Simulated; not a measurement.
# SmS, BLYP: a self-consistent calculation at fixed positions

Program: an electronic-structure code (development build), plane waves with its own PAW datasets. The cell matches entry 1538686 of the Crystallography Open Database, at 1.040 times its volume per atom.

## Input

Lengths are in Å, energies in eV and positions fractional. Keys for the starting density, mixing and convergence are left out.

```yaml
crystal:
  lattice:
    - [0.0, 2.97837337, 2.97837337]
    - [2.97837337, 0.0, 2.97837337]
    - [2.97837337, 2.97837337, 0.0]
  atoms:
    - { symbol: Sm, position: [0.5, 0.5, 0.5] }
    - { symbol: S, position: [0.0, 0.0, 0.0] }
kpoints:
  mp_grid: { grid: [5, 5, 5], shift: [0.0, 0.0, 0.0] }
magnetization:
  spin_polarized: false
scf:
  occupations: { method: gaussian, width: 0.0173 }
  lower_state_search: "off"
hamiltonian:
  pseudopotentials: { kind: paw }
  xc: blyp
basis:
  ecutwfc: 420
```

## Result

- Free energy: -9171.5534 eV per cell, -4585.7767 eV per atom (its zero depends on the PAW datasets)
- Energy extrapolated to zero smearing: -9171.5519 eV per cell
- Valence electrons: 22
- k-points at the start of the run: 10
- Spin: not polarised

Electrons near each atom are the smooth valence density's integral over a sphere (radii in Å: Sm 1.40, S 1.32). The spheres may overlap, only waves up to 11 Å⁻¹ are summed, and the values aren't ionic charges.

| Atom | Electrons |
|---|---|
| Sm 1 | 13.69 |
| S 2 | 5.39 |

Long-wave Fourier components of the smooth valence density, as its integral over the cell times exp(-iG·r), in electrons:

| h k l | d, Å | Re | Im |
|---|---|---|---|
| 0 0 1 | 3.439 | -6.51 | 0.00 |
| 0 1 0 | 3.439 | -6.51 | 0.00 |
| 1 0 0 | 3.439 | -6.51 | 0.00 |
| 1 1 1 | 3.439 | -6.51 | 0.00 |
| 0 1 1 | 2.978 | 11.4 | 0.00 |
| 1 0 1 | 2.978 | 11.4 | 0.00 |
| 1 1 0 | 2.978 | 11.4 | 0.00 |
| 0 1 -1 | 2.106 | 6.63 | 0.00 |
| 1 0 -1 | 2.106 | 6.63 | 0.00 |
| 1 1 2 | 2.106 | 6.63 | 0.00 |
| 1 -1 0 | 2.106 | 6.63 | 0.00 |
| 1 2 1 | 2.106 | 6.63 | 0.00 |
| 2 1 1 | 2.106 | 6.63 | 0.00 |
| 0 1 2 | 1.796 | -3.84 | 0.00 |

A later search on this cell and these settings reached a state 75 meV per atom lower, so the state above isn't the ground state.
